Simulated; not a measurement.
# Cu2F2, PBE: a self-consistent calculation at fixed positions

Program: an electronic-structure code (development build), plane waves with its own PAW datasets. The cell is a known structure type with other elements put in, at an estimated volume. It was generated, and needn't be a real material.

## Input

Lengths are in Å, energies in eV and positions fractional. Keys for the starting density, mixing and convergence are left out.

```yaml
crystal:
  lattice:
    - [2.41648474, 1.79477275, 0.0]
    - [2.41648474, -1.79477275, 0.0]
    - [0.79775358, 0.0, -5.22336014]
  atoms:
    - { symbol: Cu, position: [0.5, 0.0, 0.0], spin: 1, spin_axis: [1.0, 0.0, 0.0] }
    - { symbol: Cu, position: [0.0, 0.5, 0.5], spin: 1, spin_axis: [1.0, 0.0, 0.0] }
    - { symbol: F, position: [0.4469, 0.5531, 0.75] }
    - { symbol: F, position: [0.5531, 0.4469, 0.25] }
kpoints:
  mp_grid: { grid: [6, 6, 4], shift: [0.5, 0.5, 0.0] }
magnetization:
  noncollinear: true
  spin_orbit: false
  spin_spiral: { q: [0.0, 0.0, 0.0] }
scf:
  occupations: { method: fermi_dirac, width: 0.0169 }
hamiltonian:
  pseudopotentials: { kind: paw }
  xc: pbe
basis:
  ecutwfc: 420
```

## Result

- Free energy: -14864.3706 eV per cell, -3716.0927 eV per atom (its zero depends on the PAW datasets)
- Energy extrapolated to zero smearing: -14864.3699 eV per cell
- Valence electrons: 52
- k-points at the start of the run: 45
- Spin: spinor wavefunctions

Electrons near each atom are the smooth valence density's integral over a sphere (radii in Å: Cu 1.40, F 0.96). The spheres may overlap, only waves up to 11 Å⁻¹ are summed, and the values aren't ionic charges. The spin moments are the program's own, under a smooth weight round each atom that overlaps its neighbours', so an atom can show some of a neighbour's spin and they needn't add up to the total. Each is in the spiral's frame at its atom.

| Atom | Electrons | Spin moment (x, y, z), μB |
|---|---|---|
| Cu 1 | 18.71 | 0.02, 0.00, 0.00 |
| Cu 2 | 18.71 | 0.02, 0.00, 0.00 |
| F 3 | 6.74 | 0.01, 0.00, 0.00 |
| F 4 | 6.74 | 0.01, 0.00, 0.00 |

Long-wave Fourier components of the smooth valence density, as its integral over the cell times exp(-iG·r), in electrons:

| h k l | d, Å | Re | Im |
|---|---|---|---|
| 0 1 0 | 2.870 | -9.93 | 0.00 |
| 1 0 0 | 2.870 | -9.93 | 0.00 |
| 0 1 1 | 2.617 | 24.0 | 0.00 |
| 1 0 1 | 2.617 | -24.0 | 0.00 |
| 0 0 2 | 2.612 | 17.3 | 0.00 |
| 0 1 -1 | 2.424 | 29.3 | 0.00 |
| 1 0 -1 | 2.424 | -29.3 | 0.00 |
| 1 1 0 | 2.389 | -16.6 | 0.00 |
| 0 1 2 | 2.025 | 7.61 | 0.00 |
| 1 0 2 | 2.025 | 7.61 | 0.00 |
| 1 1 2 | 1.912 | -29.8 | 0.00 |
| 0 1 -2 | 1.850 | 6.91 | 0.00 |
| 1 0 -2 | 1.850 | 6.91 | 0.00 |
| 1 -1 0 | 1.795 | -15.5 | 0.00 |

This state isn't known to be the ground state.
